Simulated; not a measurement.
# Mg2Lu2Cd2Te6, a composed functional: a self-consistent calculation at fixed positions

Program: an electronic-structure code (development build), plane waves with its own PAW datasets. The cell is a known structure type with other elements put in, then strained and with its atoms displaced. It was generated, and needn't be a real material.

## Input

Lengths are in Å, energies in eV and positions fractional. Keys for the starting density, mixing and convergence are left out.

```yaml
crystal:
  lattice:
    - [4.212828, 0.00183, 0.021001]
    - [2.102946, -8.025766, 0.051086]
    - [-0.05516, 0.056257, -10.924247]
  atoms:
    - { symbol: Mg, position: [0.786935, 0.519544, 0.243521] }
    - { symbol: Mg, position: [0.247261, 0.481702, 0.76497] }
    - { symbol: Lu, position: [0.997814, 0.001598, 0.479864] }
    - { symbol: Lu, position: [0.041659, 0.992809, 0.001201] }
    - { symbol: Cd, position: [0.446979, 0.104987, 0.244869] }
    - { symbol: Cd, position: [0.560905, 0.92123, 0.742656] }
    - { symbol: Te, position: [0.419823, 0.239071, 0.467116] }
    - { symbol: Te, position: [0.603843, 0.761051, 0.9595] }
    - { symbol: Te, position: [0.628388, 0.756228, 0.538139] }
    - { symbol: Te, position: [0.394715, 0.236143, 0.049101] }
    - { symbol: Te, position: [0.071768, 0.872924, 0.241296] }
    - { symbol: Te, position: [0.99289, 0.083346, 0.762318] }
kpoints:
  mp_grid: { grid: [5, 3, 2], shift: [0.0, 0.0, 0.5] }
magnetization:
  spin_polarized: false
scf:
  occupations: { method: fermi_dirac }
  lower_state_search: "off"
hamiltonian:
  pseudopotentials: { kind: paw }
  xc: { exchange: r2scan, correlation: pbesol }
basis:
  ecutwfc: 500
```

## Result

- Free energy: -91952.6726 eV per cell, -7662.7227 eV per atom (its zero depends on the PAW datasets)
- Energy extrapolated to zero smearing: -91952.5932 eV per cell
- Valence electrons: 206
- k-points at the start of the run: 15
- Spin: not polarised

Electrons near each atom are the smooth valence density's integral over a sphere (radii in Å: Mg 1.40, Lu 1.40, Cd 1.40, Te 1.40). The spheres may overlap, only waves up to 11 Å⁻¹ are summed, and the values aren't ionic charges.

| Atom | Electrons |
|---|---|
| Mg 1 | 8.51 |
| Mg 2 | 8.50 |
| Lu 3 | 22.96 |
| Lu 4 | 23.09 |
| Cd 5 | 19.06 |
| Cd 6 | 19.17 |
| Te 7 | 14.32 |
| Te 8 | 14.33 |
| Te 9 | 14.29 |
| Te 10 | 14.39 |
| Te 11 | 14.36 |
| Te 12 | 14.52 |

Long-wave Fourier components of the smooth valence density, as its integral over the cell times exp(-iG·r), in electrons:

| h k l | d, Å | Re | Im |
|---|---|---|---|
| 0 0 1 | 10.923 | 2.76 | -3.57 |
| 0 1 0 | 8.026 | 86.4 | 1.59 |
| 0 1 -1 | 6.500 | 15.3 | -0.02 |
| 0 1 1 | 6.437 | -13.6 | 1.50 |
| 0 0 2 | 5.462 | 11.7 | 1.88 |
| 0 1 -2 | 4.537 | 12.8 | -1.80 |
| 0 1 2 | 4.494 | 12.4 | 3.15 |
| 1 0 0 | 4.076 | -3.41 | -6.17 |
| 1 1 0 | 4.074 | -4.68 | -0.08 |
| 0 2 0 | 4.013 | 26.3 | -0.33 |
| 1 1 -1 | 3.832 | -8.68 | -3.65 |
| 1 0 -1 | 3.827 | 9.44 | -6.77 |
| 1 0 1 | 3.810 | -6.74 | -11.1 |
| 1 1 1 | 3.802 | 10.2 | -8.66 |

This state isn't known to be the ground state.
